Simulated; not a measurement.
# PbLu, PBE: a self-consistent calculation at fixed positions

Program: an electronic-structure code (development build), plane waves with its own PAW datasets. The cell is a known structure type with other elements put in, then strained and with its atoms displaced. It was generated, and needn't be a real material.

## Input

Lengths are in Å, energies in eV and positions fractional. Keys for the starting density, mixing and convergence are left out.

```yaml
crystal:
  lattice:
    - [3.779658, -0.012372, 0.072097]
    - [-0.012372, 3.76557, -0.016623]
    - [0.074583, -0.017197, 3.96453]
  atoms:
    - { symbol: Pb, position: [0.009098, 0.970477, 0.013425] }
    - { symbol: Lu, position: [0.484349, 0.544829, 0.531251] }
kpoints:
  mp_grid: { grid: [5, 5, 5], shift: [0.5, 0.5, 0.5] }
magnetization:
  spin_polarized: false
scf:
  occupations: { method: fermi_dirac, width: 0.1257 }
  lower_state_search: "off"
hamiltonian:
  pseudopotentials: { kind: paw }
  xc: pbe
basis:
  ecutwfc: 420
```

## Result

- Free energy: -26639.2718 eV per cell, -13319.6359 eV per atom (its zero depends on the PAW datasets)
- Energy extrapolated to zero smearing: -26639.2229 eV per cell
- Valence electrons: 39
- k-points at the start of the run: 63
- Spin: not polarised

Electrons near each atom are the smooth valence density's integral over a sphere (radii in Å: Pb 1.40, Lu 1.40). The spheres may overlap, only waves up to 11 Å⁻¹ are summed, and the values aren't ionic charges.

| Atom | Electrons |
|---|---|
| Pb 1 | 12.15 |
| Lu 2 | 22.78 |

Long-wave Fourier components of the smooth valence density, as its integral over the cell times exp(-iG·r), in electrons:

| h k l | d, Å | Re | Im |
|---|---|---|---|
| 0 0 1 | 3.962 | -9.72 | 3.03 |
| 1 0 0 | 3.778 | -9.90 | -2.43 |
| 0 1 0 | 3.765 | -9.36 | 7.07 |
| 1 0 1 | 2.787 | 23.1 | -2.57 |
| 0 1 -1 | 2.741 | 22.6 | 0.41 |
| 0 1 1 | 2.718 | 20.9 | -6.75 |
| 1 0 -1 | 2.684 | 21.8 | 4.82 |
| 1 -1 0 | 2.675 | 21.2 | 4.34 |
| 1 1 0 | 2.659 | 22.1 | -2.06 |
| 1 -1 1 | 2.252 | -8.95 | -4.21 |
| 1 1 1 | 2.229 | -7.91 | 5.38 |
| 1 1 -1 | 2.187 | -8.94 | 0.85 |
| 1 -1 -1 | 2.184 | -6.70 | -8.22 |
| 0 0 2 | 1.981 | 15.6 | -5.46 |

This state isn't known to be the ground state.
